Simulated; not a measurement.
# Hg2I4, HSE06: a self-consistent calculation at fixed positions

Program: an electronic-structure code (development build), plane waves with its own PAW datasets. The cell matches entry 9014434 of the Crystallography Open Database, at 0.993 times its volume per atom.

## Input

Lengths are in Å, energies in eV and positions fractional. Keys for the starting density, mixing and convergence are left out.

```yaml
crystal:
  lattice:
    - [4.349195, 0.0, 0.0]
    - [0.0, 4.349195, 0.0]
    - [0.0, 0.0, 12.291291]
  atoms:
    - { symbol: Hg, position: [0.25, 0.75, 0.25] }
    - { symbol: Hg, position: [0.75, 0.25, 0.75] }
    - { symbol: I, position: [0.25, 0.25, 0.3912] }
    - { symbol: I, position: [0.25, 0.25, 0.8912] }
    - { symbol: I, position: [0.75, 0.75, 0.6088] }
    - { symbol: I, position: [0.75, 0.75, 0.1088] }
kpoints:
  mp_grid: { grid: [3, 3, 1], shift: [0, 0, 0] }
magnetization:
  spin_polarized: false
scf:
  occupations: { method: fermi_dirac }
hamiltonian:
  pseudopotentials: { kind: paw }
  xc: hse06
basis:
  ecutwfc: 420
```

## Result

The hybrid ran on the mesh above. Its free energy and density were then corrected to a 4×4×2 mesh, by adding the change that a PBE run showed between the two meshes.

- Free energy: -57705.8440 eV per cell, -9617.6407 eV per atom (its zero depends on the PAW datasets)
- Valence electrons: 108
- k-points at the start of the run: 3
- Spin: not polarised

Electrons near each atom are the smooth valence density's integral over a sphere (radii in Å: Hg 1.40, I 1.40). The spheres may overlap, only waves up to 11 Å⁻¹ are summed, and the values aren't ionic charges.

| Atom | Electrons |
|---|---|
| Hg 1 | 18.56 |
| Hg 2 | 18.56 |
| I 3 | 15.10 |
| I 4 | 15.10 |
| I 5 | 15.10 |
| I 6 | 15.10 |

Long-wave Fourier components of the smooth valence density, as its integral over the cell times exp(-iG·r), in electrons:

| h k l | d, Å | Re | Im |
|---|---|---|---|
| 0 0 2 | 6.146 | -23.2 | 0.00 |
| 0 1 1 | 4.100 | 30.3 | 0.00 |
| 0 1 -1 | 4.100 | -30.3 | 0.00 |
| 1 0 1 | 4.100 | -30.3 | 0.00 |
| 1 0 -1 | 4.100 | 30.3 | 0.00 |
| 0 1 2 | 3.550 | 45.1 | 0.00 |
| 0 1 -2 | 3.550 | -45.1 | 0.00 |
| 1 0 2 | 3.550 | 45.1 | 0.00 |
| 1 0 -2 | 3.550 | -45.1 | 0.00 |
| 1 1 0 | 3.075 | -15.7 | 0.00 |
| 1 -1 0 | 3.075 | 15.7 | 0.00 |
| 0 0 4 | 3.073 | -12.5 | 0.00 |
| 0 1 3 | 2.982 | -25.0 | 0.00 |
| 0 1 -3 | 2.982 | 25.0 | 0.00 |

This state isn't known to be the ground state.
